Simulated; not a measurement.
# RhZr, r2SCAN: a self-consistent calculation at fixed positions

Program: an electronic-structure code (development build), plane waves with its own PAW datasets. The cell is a known structure type with other elements put in, then strained and with its atoms displaced. It was generated, and needn't be a real material.

## Input

Lengths are in Å, energies in eV and positions fractional. Keys for the starting density, mixing and convergence are left out.

```yaml
crystal:
  lattice:
    - [3.073854, 0.009623, -0.03935]
    - [0.009623, 3.083577, 0.036159]
    - [-0.03935, 0.036159, 3.086833]
  atoms:
    - { symbol: Rh, position: [0.540641, 0.408892, 0.494729] }
    - { symbol: Zr, position: [0.957731, 0.954866, 0.983773] }
kpoints:
  mp_grid: { grid: [6, 6, 6], shift: [0.5, 0.0, 0.0] }
magnetization:
  spin_polarized: false
scf:
  occupations: { method: fermi_dirac, width: 0.0156 }
  lower_state_search: "off"
hamiltonian:
  pseudopotentials: { kind: paw }
  xc: r2scan
basis:
  ecutwfc: 500
```

## Result

- Free energy: -10610.6715 eV per cell, -5305.3357 eV per atom (its zero depends on the PAW datasets)
- Energy extrapolated to zero smearing: -10610.6710 eV per cell
- Valence electrons: 29
- k-points at the start of the run: 108
- Spin: not polarised

Electrons near each atom are the smooth valence density's integral over a sphere (radii in Å: Rh 1.40, Zr 1.40). The spheres may overlap, only waves up to 11 Å⁻¹ are summed, and the values aren't ionic charges.

| Atom | Electrons |
|---|---|
| Rh 1 | 16.91 |
| Zr 2 | 10.66 |

Long-wave Fourier components of the smooth valence density, as the integral over the cell of the density times exp(-iG·r), in electrons:

| h k l | d, Å | Re | Im |
|---|---|---|---|
| 0 0 1 | 3.085 | -4.90 | 0.27 |
| 0 1 0 | 3.083 | -3.34 | -4.27 |
| 1 0 0 | 3.073 | -4.73 | 4.44 |
| 0 1 1 | 2.207 | 9.84 | 5.80 |
| 1 0 -1 | 2.206 | 11.1 | -1.57 |
| 1 1 0 | 2.184 | 10.4 | 4.31 |
| 1 -1 0 | 2.169 | 8.73 | -5.61 |
| 0 1 -1 | 2.156 | 9.94 | 4.48 |
| 1 0 1 | 2.150 | 10.6 | -0.35 |
| 1 -1 -1 | 1.804 | -1.09 | 3.87 |
| 1 1 -1 | 1.784 | -2.98 | -0.46 |
| 1 1 1 | 1.781 | -3.12 | -0.37 |
| 1 -1 1 | 1.746 | -1.32 | 3.87 |
| 0 0 2 | 1.543 | 5.50 | 0.57 |

This state isn't known to be the ground state.
